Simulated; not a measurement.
# Co3Gd, a composed functional: a self-consistent calculation at fixed positions

Program: an electronic-structure code (development build), plane waves with its own PAW datasets. The cell is a known structure type with other elements put in, at an estimated volume. It was generated, and needn't be a real material.

## Input

Lengths are in Å, energies in eV and positions fractional. Keys for the starting density, mixing and convergence are left out.

```yaml
crystal:
  lattice:
    - [3.982168, 0.0, 0.0]
    - [0.0, 3.982168, 0.0]
    - [0.0, 0.0, 3.982168]
  atoms:
    - { symbol: Co, position: [0.0, 0.5, 0.5], spin: 3.0 }
    - { symbol: Co, position: [0.5, 0.0, 0.5], spin: 3.0 }
    - { symbol: Co, position: [0.5, 0.5, 0.0], spin: 3.0 }
    - { symbol: Gd, position: [0.0, 0.0, 0.0], spin: 7.0 }
kpoints:
  mp_grid: { grid: [3, 3, 3], shift: [0, 0, 0] }
magnetization:
  spin_polarized: true
scf:
  occupations: { method: methfessel_paxton, width: 0.0311 }
hamiltonian:
  pseudopotentials: { kind: paw }
  xc: { preset: r2scan0, exx: 0.105 }
basis:
  ecutwfc: 500
```

## Result

The hybrid ran on the mesh above. Its free energy and density were then corrected to a 5×5×5 mesh, by adding the change that an r2SCAN run showed between the two meshes.

- Free energy: -24735.5040 eV per cell, -6183.8760 eV per atom (its zero depends on the PAW datasets)
- Valence electrons: 69
- Spin: collinear
- Total spin moment of the cell: about 2.6 μB

Electrons near each atom are the smooth valence density's integral over a sphere (radii in Å: Co 1.39, Gd 1.40). The spheres may overlap, only waves up to 11 Å⁻¹ are summed, and the values aren't ionic charges. The spin moments are the program's own, from other spheres that don't overlap.

| Atom | Electrons | Spin moment, μB |
|---|---|---|
| Co 1 | 16.37 | -1.65 |
| Co 2 | 16.37 | -1.65 |
| Co 3 | 16.37 | -1.63 |
| Gd 4 | 15.93 | 7.25 |

Long-wave Fourier components of the smooth valence density, as its integral over the cell times exp(-iG·r), in electrons:

| h k l | d, Å | Re | Im |
|---|---|---|---|
| 0 0 1 | 3.982 | -1.37 | 0.00 |
| 0 1 0 | 3.982 | -1.38 | 0.00 |
| 1 0 0 | 3.982 | -1.38 | 0.00 |
| 0 1 1 | 2.816 | -2.38 | 0.00 |
| 0 1 -1 | 2.816 | -2.38 | 0.00 |
| 1 0 1 | 2.816 | -2.38 | 0.00 |
| 1 0 -1 | 2.816 | -2.38 | 0.00 |
| 1 1 0 | 2.816 | -2.38 | 0.00 |
| 1 -1 0 | 2.816 | -2.38 | 0.00 |
| 1 1 1 | 2.299 | 39.8 | 0.00 |
| 1 1 -1 | 2.299 | 39.8 | 0.00 |
| 1 -1 1 | 2.299 | 39.8 | 0.00 |
| 1 -1 -1 | 2.299 | 39.8 | 0.00 |
| 0 0 2 | 1.991 | 35.0 | 0.00 |

This state isn't known to be the ground state.
